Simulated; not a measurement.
# Cu4Cl4O2, r2SCAN: a self-consistent calculation at fixed positions

Program: an electronic-structure code (development build), plane waves with its own PAW datasets. The cell matches entry 1548340 of the Crystallography Open Database, at 1.013 times its volume per atom.

## Input

Lengths are in Å, energies in eV and positions fractional. Keys for the starting density, mixing and convergence are left out.

```yaml
crystal:
  lattice:
    - [-3.739955, 4.820207, 0.0]
    - [3.739955, 0.0, 4.865351]
    - [3.739955, 4.820207, 0.0]
  atoms:
    - { symbol: Cu, position: [0.5, 0.0, 0.5] }
    - { symbol: Cu, position: [0.5, 0.0, 0.0] }
    - { symbol: Cu, position: [0.0, 0.5, 0.5] }
    - { symbol: Cu, position: [0.5, 0.5, 0.5] }
    - { symbol: Cl, position: [0.32412, 0.64824, 0.92588] }
    - { symbol: Cl, position: [0.92588, 0.85176, 0.32412] }
    - { symbol: Cl, position: [0.67588, 0.35176, 0.07412] }
    - { symbol: Cl, position: [0.07412, 0.14824, 0.67588] }
    - { symbol: O, position: [0.625, 0.25, 0.625] }
    - { symbol: O, position: [0.375, 0.75, 0.375] }
kpoints:
  mp_grid: { grid: [4, 4, 4], shift: [0.0, 0.0, 0.0] }
magnetization:
  spin_polarized: false
scf:
  occupations: { method: gaussian, width: 0.108 }
  lower_state_search: "off"
hamiltonian:
  pseudopotentials: { kind: paw }
  xc: r2scan
basis:
  ecutwfc: 500
```

## Result

- Free energy: -31997.7206 eV per cell, -3199.7721 eV per atom (its zero depends on the PAW datasets)
- Energy extrapolated to zero smearing: -31997.6943 eV per cell
- Valence electrons: 116
- k-points at the start of the run: 18
- Spin: not polarised

Electrons near each atom are the smooth valence density's integral over a sphere (radii in Å: Cu 1.40, Cl 1.28, O 0.95). The spheres may overlap, only waves up to 11 Å⁻¹ are summed, and the values aren't ionic charges.

| Atom | Electrons |
|---|---|
| Cu 1 | 18.74 |
| Cu 2 | 18.74 |
| Cu 3 | 18.74 |
| Cu 4 | 18.74 |
| Cl 5 | 6.23 |
| Cl 6 | 6.23 |
| Cl 7 | 6.23 |
| Cl 8 | 6.23 |
| O 9 | 5.67 |
| O 10 | 5.67 |

Long-wave Fourier components of the smooth valence density, as the integral over the cell of the density times exp(-iG·r), in electrons:

| h k l | d, Å | Re | Im |
|---|---|---|---|
| 0 0 1 | 5.051 | -36.7 | 0.00 |
| 0 1 1 | 5.051 | 36.7 | 0.00 |
| 1 0 0 | 5.051 | -36.7 | 0.00 |
| 1 -1 0 | 5.051 | -36.7 | 0.00 |
| 1 1 1 | 3.424 | 3.69 | 0.00 |
| 1 -1 1 | 3.424 | -3.69 | 0.00 |
| 1 0 -1 | 2.965 | -2.22 | 0.00 |
| 1 -2 -1 | 2.965 | 2.22 | 0.00 |
| 0 1 2 | 2.955 | -22.4 | 0.00 |
| 2 -1 0 | 2.955 | 22.4 | 0.00 |
| 0 1 -1 | 2.843 | 14.8 | 0.00 |
| 0 2 1 | 2.843 | -14.8 | 0.00 |
| 1 1 0 | 2.843 | -14.8 | 0.00 |
| 1 -2 0 | 2.843 | -14.8 | 0.00 |

This state isn't known to be the ground state.
